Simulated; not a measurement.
# S8Cu4Cd2Ge2, a composed functional: a self-consistent calculation at fixed positions

Program: an electronic-structure code (development build), plane waves with its own PAW datasets. The cell matches entry 2107119 of the Crystallography Open Database, at 1.001 times its volume per atom.

## Input

Lengths are in Å, energies in eV and positions fractional. Keys for the starting density, mixing and convergence are left out.

```yaml
crystal:
  lattice:
    - [7.693512, 0.0, 0.0]
    - [0.0, 6.556288, 0.0]
    - [0.0, 0.0, 6.300238]
  atoms:
    - { symbol: S, position: [0.226, 0.344, 0.359] }
    - { symbol: S, position: [0.274, 0.656, 0.859] }
    - { symbol: S, position: [0.774, 0.344, 0.359] }
    - { symbol: S, position: [0.726, 0.656, 0.859] }
    - { symbol: S, position: [0.0, 0.199, 0.838] }
    - { symbol: S, position: [0.5, 0.801, 0.338] }
    - { symbol: Cu, position: [0.252, 0.324, 0.0] }
    - { symbol: Cu, position: [0.248, 0.676, 0.5] }
    - { symbol: Cu, position: [0.748, 0.324, 0.0] }
    - { symbol: Cu, position: [0.752, 0.676, 0.5] }
    - { symbol: S, position: [0.0, 0.851, 0.394] }
    - { symbol: S, position: [0.5, 0.149, 0.894] }
    - { symbol: Cd, position: [0.0, 0.848, 0.995] }
    - { symbol: Cd, position: [0.5, 0.152, 0.495] }
    - { symbol: Ge, position: [0.0, 0.179, 0.49] }
    - { symbol: Ge, position: [0.5, 0.821, 0.99] }
kpoints:
  mp_grid: { grid: [3, 3, 3], shift: [0.0, 0.5, 0.5] }
magnetization:
  spin_polarized: false
scf:
  occupations: { method: fermi_dirac, width: 0.047 }
  lower_state_search: "off"
hamiltonian:
  pseudopotentials: { kind: paw }
  xc:
    exchange: { pbe: { weight: 1.0, kappa: 1.087, mu: 0.271 } }
    correlation: pbesol
basis:
  ecutwfc: 420
```

## Result

- Free energy: -59242.8014 eV per cell, -3702.6751 eV per atom (its zero depends on the PAW datasets)
- Energy extrapolated to zero smearing: -59242.8014 eV per cell
- Valence electrons: 192
- k-points at the start of the run: 8
- Spin: not polarised

Electrons near each atom are the smooth valence density's integral over a sphere (radii in Å: S 1.32, Cu 1.40, Cd 1.40, Ge 1.40). The spheres may overlap, only waves up to 11 Å⁻¹ are summed, and the values aren't ionic charges.

| Atom | Electrons |
|---|---|
| S 1 | 5.50 |
| S 2 | 5.50 |
| S 3 | 5.50 |
| S 4 | 5.50 |
| S 5 | 5.53 |
| S 6 | 5.53 |
| Cu 7 | 18.72 |
| Cu 8 | 18.72 |
| Cu 9 | 18.72 |
| Cu 10 | 18.72 |
| S 11 | 5.50 |
| S 12 | 5.50 |
| Cd 13 | 18.75 |
| Cd 14 | 18.75 |
| Ge 15 | 13.46 |
| Ge 16 | 13.46 |

Long-wave Fourier components of the smooth valence density, as its integral over the cell times exp(-iG·r), in electrons:

| h k l | d, Å | Re | Im |
|---|---|---|---|
| 0 1 0 | 6.556 | -2.26 | 0.00 |
| 1 1 0 | 4.990 | 0.00 | 3.60 |
| 1 -1 0 | 4.990 | 0.00 | -3.60 |
| 1 0 1 | 4.874 | 5.39 | -0.42 |
| 1 0 -1 | 4.874 | 5.39 | 0.42 |
| 0 1 1 | 4.543 | -1.96 | -13.0 |
| 0 1 -1 | 4.543 | 1.96 | -13.0 |
| 1 1 1 | 3.912 | 7.47 | 0.26 |
| 1 1 -1 | 3.912 | 7.47 | -0.26 |
| 1 -1 1 | 3.912 | 7.47 | 0.26 |
| 1 -1 -1 | 3.912 | 7.47 | -0.26 |
| 2 0 0 | 3.847 | -11.1 | 0.00 |
| 2 1 0 | 3.318 | 64.7 | 0.00 |
| 2 -1 0 | 3.318 | 64.7 | 0.00 |

This state isn't known to be the ground state.
